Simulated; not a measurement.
# TaGa3, PBE: a self-consistent calculation at fixed positions

Program: an electronic-structure code (development build), plane waves with its own PAW datasets. The cell is strained, with displaced atoms. It was generated, and needn't be a real material.

## Input

Lengths are in Å, energies in eV and positions fractional. Keys for the starting density, mixing and convergence are left out.

```yaml
crystal:
  lattice:
    - [0.029648, 3.779962, -0.152127]
    - [3.89379, 0.029648, 0.032542]
    - [1.92441, 2.079214, -4.534714]
  atoms:
    - { symbol: Ta, position: [0.004066, 0.003189, 0.991235] }
    - { symbol: Ga, position: [0.74638, 0.228495, 0.484257] }
    - { symbol: Ga, position: [0.262031, 0.732188, 0.494917] }
    - { symbol: Ga, position: [0.525164, 0.481998, 0.983736] }
kpoints:
  mp_grid: { grid: [5, 5, 4], shift: [0.5, 0.0, 0.0] }
magnetization:
  spin_polarized: false
scf:
  occupations: { method: fermi_dirac, width: 0.0931 }
  lower_state_search: "off"
hamiltonian:
  pseudopotentials: { kind: paw }
  xc: pbe
basis:
  ecutwfc: 420
```

## Result

- Free energy: -21281.7792 eV per cell, -5320.4448 eV per atom (its zero depends on the PAW datasets)
- Energy extrapolated to zero smearing: -21281.7606 eV per cell
- Valence electrons: 52
- k-points at the start of the run: 51
- Spin: not polarised

Electrons near each atom are the smooth valence density's integral over a sphere (radii in Å: Ta 1.40, Ga 1.40). The spheres may overlap, only waves up to 11 Å⁻¹ are summed, and the values aren't ionic charges.

| Atom | Electrons |
|---|---|
| Ta 1 | 11.17 |
| Ga 2 | 12.16 |
| Ga 3 | 12.17 |
| Ga 4 | 12.27 |

Long-wave Fourier components of the smooth valence density, as its integral over the cell times exp(-iG·r), in electrons:

| h k l | d, Å | Re | Im |
|---|---|---|---|
| 0 0 1 | 4.464 | -1.50 | 0.20 |
| 0 1 0 | 3.592 | -1.69 | -1.28 |
| 1 0 1 | 3.577 | -0.34 | 0.86 |
| 0 1 1 | 3.546 | -2.68 | -2.03 |
| 1 0 0 | 3.379 | -3.05 | 1.36 |
| 1 1 1 | 2.731 | -2.50 | -2.24 |
| 1 -1 0 | 2.687 | -2.97 | 0.25 |
| 1 0 2 | 2.432 | -5.02 | -0.14 |
| 0 1 -1 | 2.385 | -2.91 | -0.43 |
| 1 1 2 | 2.378 | 27.7 | 5.08 |
| 1 -1 1 | 2.375 | 28.0 | -2.41 |
| 0 1 2 | 2.344 | -1.74 | -1.73 |
| 1 1 0 | 2.284 | 27.1 | 0.94 |
| 1 0 -1 | 2.251 | -2.94 | 1.60 |

This state isn't known to be the ground state.
